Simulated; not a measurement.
# Be2C, PBE: a self-consistent calculation at fixed positions

Program: an electronic-structure code (development build), plane waves with its own PAW datasets. The cell is strained, with displaced atoms. It was generated, and needn't be a real material.

## Input

Lengths are in Å, energies in eV and positions fractional. Keys for the starting density, mixing and convergence are left out.

```yaml
crystal:
  lattice:
    - [-0.026601, 2.165055, 2.138438]
    - [2.13507, -0.001443, 2.11328]
    - [2.170011, 2.174839, -0.036384]
  atoms:
    - { symbol: Be, position: [0.1399, 0.278616, 0.303623] }
    - { symbol: Be, position: [0.675734, 0.817079, 0.771877] }
    - { symbol: C, position: [0.053594, 0.990292, 0.93577] }
kpoints:
  mp_grid: { grid: [7, 7, 7], shift: [0.5, 0.0, 0.5] }
magnetization:
  spin_polarized: false
scf:
  occupations: { method: fermi_dirac }
  lower_state_search: "off"
hamiltonian:
  pseudopotentials: { kind: paw }
  xc: pbe
basis:
  ecutwfc: 420
```

## Result

- Free energy: -436.1731 eV per cell, -145.3910 eV per atom (its zero depends on the PAW datasets)
- Energy extrapolated to zero smearing: -436.1725 eV per cell
- Valence electrons: 8
- k-points at the start of the run: 172
- Spin: not polarised

Electrons near each atom are the smooth valence density's integral over a sphere (radii in Å: Be 1.31, C 1.06). The spheres may overlap, only waves up to 11 Å⁻¹ are summed, and the values aren't ionic charges.

| Atom | Electrons |
|---|---|
| Be 1 | 3.35 |
| Be 2 | 3.40 |
| C 3 | 4.27 |

Long-wave Fourier components of the smooth valence density, as its integral over the cell times exp(-iG·r), in electrons:

| h k l | d, Å | Re | Im |
|---|---|---|---|
| 0 0 1 | 2.526 | 1.81 | 0.89 |
| 1 0 0 | 2.510 | 2.00 | -0.69 |
| 0 1 0 | 2.471 | 2.08 | 0.12 |
| 1 1 1 | 2.469 | 1.87 | 0.25 |
| 1 0 1 | 2.171 | 1.20 | -0.05 |
| 0 1 1 | 2.165 | 1.05 | 1.00 |
| 1 1 0 | 2.143 | 1.13 | -0.57 |
| 1 0 -1 | 1.546 | 0.24 | -0.41 |
| 1 1 2 | 1.536 | 0.28 | 0.27 |
| 1 -1 0 | 1.530 | 0.36 | -0.27 |
| 0 1 -1 | 1.529 | 0.32 | -0.18 |
| 2 1 1 | 1.521 | 0.30 | -0.16 |
| 1 2 1 | 1.502 | 0.33 | 0.10 |
| 0 1 2 | 1.317 | 0.04 | 0.23 |

This state isn't known to be the ground state.
